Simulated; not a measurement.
# W2Zn2O8, a composed functional: a self-consistent calculation at fixed positions

Program: an electronic-structure code (development build), plane waves with its own PAW datasets. The cell is strained, with displaced atoms. It was generated, and needn't be a real material.

## Input

Lengths are in Å, energies in eV and positions fractional. Keys for the starting density, mixing and convergence are left out.

```yaml
crystal:
  lattice:
    - [4.566522, 0.052411, 0.015411]
    - [0.063908, 5.797979, 0.120139]
    - [-0.035309, 0.102921, 5.069233]
  atoms:
    - { symbol: W, position: [0.994327, 0.184185, 0.246326] }
    - { symbol: W, position: [0.995526, 0.819635, 0.747305] }
    - { symbol: Zn, position: [0.494969, 0.687682, 0.259545] }
    - { symbol: Zn, position: [0.507427, 0.302797, 0.752283] }
    - { symbol: O, position: [0.212442, 0.108841, 0.934897] }
    - { symbol: O, position: [0.775911, 0.103514, 0.568777] }
    - { symbol: O, position: [0.790304, 0.894971, 0.061767] }
    - { symbol: O, position: [0.225357, 0.894891, 0.443558] }
    - { symbol: O, position: [0.258959, 0.379455, 0.39729] }
    - { symbol: O, position: [0.747684, 0.380157, 0.095301] }
    - { symbol: O, position: [0.740933, 0.629701, 0.610804] }
    - { symbol: O, position: [0.261423, 0.625878, 0.906279] }
kpoints:
  mp_grid: { grid: [4, 3, 4], shift: [0.5, 0.5, 0.5] }
magnetization:
  spin_polarized: false
scf:
  occupations: { method: cold, width: 0.078 }
  lower_state_search: "off"
hamiltonian:
  pseudopotentials: { kind: paw }
  xc: { exchange: pbe, correlation: lyp }
total_charge: -2
basis:
  ecutwfc: 420
```

## Result

- Free energy: -31907.0913 eV per cell, -2658.9243 eV per atom (its zero depends on the PAW datasets)
- Energy extrapolated to zero smearing: -31907.0905 eV per cell
- Valence electrons: 102
- k-points at the start of the run: 24
- Spin: not polarised

Electrons near each atom are the smooth valence density's integral over a sphere (radii in Å: W 1.40, Zn 1.40, O 0.95). The spheres may overlap, only waves up to 11 Å⁻¹ are summed, and the values aren't ionic charges.

| Atom | Electrons |
|---|---|
| W 1 | 13.77 |
| W 2 | 13.90 |
| Zn 3 | 11.61 |
| Zn 4 | 11.69 |
| O 5 | 5.85 |
| O 6 | 5.88 |
| O 7 | 5.85 |
| O 8 | 5.88 |
| O 9 | 5.80 |
| O 10 | 5.90 |
| O 11 | 5.86 |
| O 12 | 5.84 |

Long-wave Fourier components of the smooth valence density, as its integral over the cell times exp(-iG·r), in electrons:

| h k l | d, Å | Re | Im |
|---|---|---|---|
| 0 1 0 | 5.793 | 3.54 | -0.03 |
| 0 0 1 | 5.066 | 0.08 | 0.69 |
| 1 0 0 | 4.566 | 3.51 | 0.71 |
| 0 1 1 | 3.894 | -2.87 | 0.09 |
| 0 1 -1 | 3.738 | 1.99 | -2.19 |
| 1 1 0 | 3.626 | 18.0 | 0.28 |
| 1 -1 0 | 3.547 | 16.6 | 0.51 |
| 1 0 -1 | 3.399 | 2.54 | 0.44 |
| 1 0 1 | 3.384 | 0.03 | 0.20 |
| 1 1 1 | 2.980 | -26.4 | -0.55 |
| 1 -1 -1 | 2.945 | -27.5 | -0.59 |
| 1 1 -1 | 2.918 | 27.0 | 0.56 |
| 0 2 0 | 2.897 | -17.1 | -0.57 |
| 1 -1 1 | 2.868 | 27.4 | -0.18 |

This state isn't known to be the ground state.
